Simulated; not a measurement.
# FeAuF3, r2SCAN: a self-consistent calculation at fixed positions

Program: an electronic-structure code (development build), plane waves with its own PAW datasets. The cell is a known structure type with other elements put in, at an estimated volume. It was generated, and needn't be a real material.

## Input

Lengths are in Å, energies in eV and positions fractional. Keys for the starting density, mixing and convergence are left out.

```yaml
crystal:
  lattice:
    - [3.775205, 0.0, 0.0]
    - [0.0, 3.775205, 0.0]
    - [0.0, 0.0, 3.775205]
  atoms:
    - { symbol: Fe, position: [0.5, 0.5, 0.5] }
    - { symbol: Au, position: [0.0, 0.0, 0.0] }
    - { symbol: F, position: [0.5, 0.5, 0.0] }
    - { symbol: F, position: [0.0, 0.5, 0.5] }
    - { symbol: F, position: [0.5, 0.0, 0.5] }
kpoints:
  mp_grid: { grid: [5, 5, 5], shift: [0.0, 0.0, 0.0] }
magnetization:
  spin_polarized: false
scf:
  occupations: { method: fermi_dirac }
  lower_state_search: "off"
hamiltonian:
  pseudopotentials: { kind: paw }
  xc: r2scan
basis:
  ecutwfc: 500
```

## Result

- Free energy: -20075.5175 eV per cell, -4015.1035 eV per atom (its zero depends on the PAW datasets)
- Energy extrapolated to zero smearing: -20075.4840 eV per cell
- Valence electrons: 56
- k-points at the start of the run: 10
- Spin: not polarised

Electrons near each atom are the smooth valence density's integral over a sphere (radii in Å: Fe 1.40, Au 1.40, F 0.96). The spheres may overlap, only waves up to 11 Å⁻¹ are summed, and the values aren't ionic charges.

| Atom | Electrons |
|---|---|
| Fe 1 | 16.85 |
| Au 2 | 17.60 |
| F 3 | 6.79 |
| F 4 | 6.79 |
| F 5 | 6.79 |

Long-wave Fourier components of the smooth valence density, as its integral over the cell times exp(-iG·r), in electrons:

| h k l | d, Å | Re | Im |
|---|---|---|---|
| 0 0 1 | 3.775 | -4.71 | 0.00 |
| 0 1 0 | 3.775 | -4.71 | 0.00 |
| 1 0 0 | 3.775 | -4.71 | 0.00 |
| 0 1 1 | 2.670 | 16.1 | 0.00 |
| 0 1 -1 | 2.670 | 16.1 | 0.00 |
| 1 0 1 | 2.670 | 16.1 | 0.00 |
| 1 0 -1 | 2.670 | 16.1 | 0.00 |
| 1 1 0 | 2.670 | 16.1 | 0.00 |
| 1 -1 0 | 2.670 | 16.1 | 0.00 |
| 1 1 1 | 2.180 | 12.2 | 0.00 |
| 1 1 -1 | 2.180 | 12.2 | 0.00 |
| 1 -1 1 | 2.180 | 12.2 | 0.00 |
| 1 -1 -1 | 2.180 | 12.2 | 0.00 |
| 0 0 2 | 1.888 | 25.7 | 0.00 |

This state isn't known to be the ground state.
